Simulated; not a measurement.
# Fe2I2Cl2, r2SCAN with spin-orbit coupling: a self-consistent calculation at fixed positions

Program: an electronic-structure code (development build), plane waves with its own PAW datasets. The cell is a known structure type with other elements put in, then strained and with its atoms displaced. It was generated, and needn't be a real material.

## Input

Lengths are in Å, energies in eV and positions fractional. Keys for the starting density, mixing and convergence are left out.

```yaml
crystal:
  lattice:
    - [4.650274, 0.035394, 0.139225]
    - [0.075034, 9.496595, 0.136157]
    - [0.122518, 0.056518, 4.097463]
  atoms:
    - { symbol: Fe, position: [0.035747, 0.095622, 0.499818], spin: 4, spin_axis: [0.02988, 0.01379, 0.99946] }
    - { symbol: Fe, position: [0.487518, 0.896509, 0.97043], spin: 4, spin_axis: [0.02988, 0.01379, 0.99946] }
    - { symbol: I, position: [0.044037, 0.903295, 0.997689] }
    - { symbol: I, position: [0.525261, 0.092507, 0.491644] }
    - { symbol: Cl, position: [0.995384, 0.305843, 0.989966] }
    - { symbol: Cl, position: [0.51538, 0.689257, 0.490362] }
kpoints:
  mp_grid: { grid: [4, 2, 5], shift: [0.0, 0.0, 0.5] }
magnetization:
  noncollinear: true
  spin_orbit: true
scf:
  occupations: { method: cold, width: 0.0686 }
hamiltonian:
  pseudopotentials: { kind: paw_fr }
  xc: r2scan
basis:
  ecutwfc: 500
```

## Result

- Free energy: -26165.2744 eV per cell, -4360.8791 eV per atom (its zero depends on the PAW datasets)
- Energy extrapolated to zero smearing: -26165.2760 eV per cell
- Valence electrons: 80
- k-points at the start of the run: 40
- Spin: spinor wavefunctions
- Total spin moment of the cell: about (0.2, 0.1, 7.5) μB

Electrons near each atom are the smooth valence density's integral over a sphere (radii in Å: Fe 1.40, I 1.40, Cl 1.28). The spheres may overlap, only waves up to 11 Å⁻¹ are summed, and the values aren't ionic charges. The spin moments are the program's own, under a smooth weight round each atom that overlaps its neighbours', so an atom can show some of a neighbour's spin and they needn't add up to the total.

| Atom | Electrons | Spin moment (x, y, z), μB |
|---|---|---|
| Fe 1 | 15.59 | 0.09, 0.04, 3.03 |
| Fe 2 | 15.79 | 0.09, 0.04, 3.04 |
| I 3 | 15.58 | 0.01, 0.00, 0.24 |
| I 4 | 15.41 | 0.01, 0.00, 0.21 |
| Cl 5 | 6.10 | 0.00, 0.00, 0.13 |
| Cl 6 | 6.11 | 0.01, 0.00, 0.16 |

Long-wave Fourier components of the smooth valence density, as its integral over the cell times exp(-iG·r), in electrons:

| h k l | d, Å | Re | Im |
|---|---|---|---|
| 0 1 0 | 9.493 | 46.3 | 0.88 |
| 0 2 0 | 4.747 | 10.7 | 0.46 |
| 1 0 0 | 4.644 | -0.61 | -4.99 |
| 1 1 0 | 4.195 | 1.58 | -15.3 |
| 1 -1 0 | 4.148 | -1.92 | 5.92 |
| 0 0 1 | 4.091 | -0.21 | 1.95 |
| 0 1 1 | 3.795 | -1.91 | 20.9 |
| 0 1 -1 | 3.720 | 0.77 | 17.8 |
| 1 2 0 | 3.343 | 3.30 | 0.73 |
| 1 -2 0 | 3.296 | -2.80 | -4.49 |
| 0 3 0 | 3.164 | -4.58 | -0.35 |
| 1 0 1 | 3.164 | 5.56 | -4.18 |
| 0 2 1 | 3.142 | -4.86 | 46.7 |
| 0 2 -1 | 3.058 | 1.22 | 45.0 |

This state isn't known to be the ground state.
